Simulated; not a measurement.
# IrF6BaH, a composed functional: a self-consistent calculation at fixed positions

Program: an electronic-structure code (development build), plane waves with its own PAW datasets. The cell is a crystal's, with a point defect. It was generated, and needn't be a real material.

## Input

Lengths are in Å, energies in eV and positions fractional. Keys for the starting density, mixing and convergence are left out.

```yaml
crystal:
  lattice:
    - [3.805137, 2.168353, 2.46265]
    - [-3.76487, 2.157147, 2.411162]
    - [0.010429, -4.317855, 2.430191]
  atoms:
    - { symbol: Ir, position: [0.980006, 0.017031, 0.012791] }
    - { symbol: F, position: [0.235408, 0.279628, 0.895681] }
    - { symbol: F, position: [0.951634, 0.251405, 0.319941] }
    - { symbol: F, position: [0.374376, 0.908612, 0.244056] }
    - { symbol: F, position: [0.762551, 0.683145, 0.024425] }
    - { symbol: F, position: [0.048914, 0.762509, 0.674927] }
    - { symbol: F, position: [0.688306, 0.035149, 0.71506] }
    - { symbol: Ba, position: [0.481417, 0.493859, 0.498236] }
    - { symbol: H, position: [0.926346, 0.076937, 0.571537] }
kpoints:
  mp_grid: { grid: [4, 4, 4], shift: [0.0, 0.0, 0.0] }
magnetization:
  spin_polarized: false
scf:
  occupations: { method: gaussian, width: 0.064 }
  lower_state_search: "off"
hamiltonian:
  pseudopotentials: { kind: paw }
  xc:
    exchange: { pbe: { weight: 1.0, kappa: 0.722, mu: 0.1034 } }
    correlation: { pbe: { weight: 1.0, beta: 0.038 } }
total_charge: 2
basis:
  ecutwfc: 420
```

## Result

- Free energy: -22439.4653 eV per cell, -2493.2739 eV per atom (its zero depends on the PAW datasets)
- Energy extrapolated to zero smearing: -22439.4452 eV per cell
- Valence electrons: 68
- k-points at the start of the run: 36
- Spin: not polarised

Electrons near each atom are the smooth valence density's integral over a sphere (radii in Å: Ir 1.40, F 0.96, Ba 1.40, H 0.66). The spheres may overlap, only waves up to 11 Å⁻¹ are summed, and the values aren't ionic charges.

| Atom | Electrons |
|---|---|
| Ir 1 | 16.33 |
| F 2 | 6.61 |
| F 3 | 6.70 |
| F 4 | 6.51 |
| F 5 | 6.63 |
| F 6 | 6.58 |
| F 7 | 6.61 |
| Ba 8 | 7.22 |
| H 9 | 0.35 |

Long-wave Fourier components of the smooth valence density, as its integral over the cell times exp(-iG·r), in electrons:

| h k l | d, Å | Re | Im |
|---|---|---|---|
| 1 0 0 | 4.906 | 13.6 | 2.41 |
| 0 0 1 | 4.843 | 10.9 | 1.81 |
| 0 1 0 | 4.841 | 15.6 | -0.17 |
| 1 -1 0 | 3.785 | 14.7 | 5.53 |
| 1 0 -1 | 3.757 | 13.8 | 0.02 |
| 0 1 -1 | 3.747 | 12.9 | 0.00 |
| 1 0 1 | 3.202 | 8.21 | 2.96 |
| 1 1 0 | 3.184 | 5.23 | -0.70 |
| 0 1 1 | 3.172 | 7.61 | 0.26 |
| 1 -1 1 | 2.992 | 18.5 | 4.03 |
| 1 -1 -1 | 2.972 | 13.5 | -4.90 |
| 1 1 -1 | 2.964 | 15.1 | -0.69 |
| 2 0 0 | 2.453 | 4.78 | 4.02 |
| 1 1 1 | 2.434 | -21.6 | -4.76 |

This state isn't known to be the ground state.
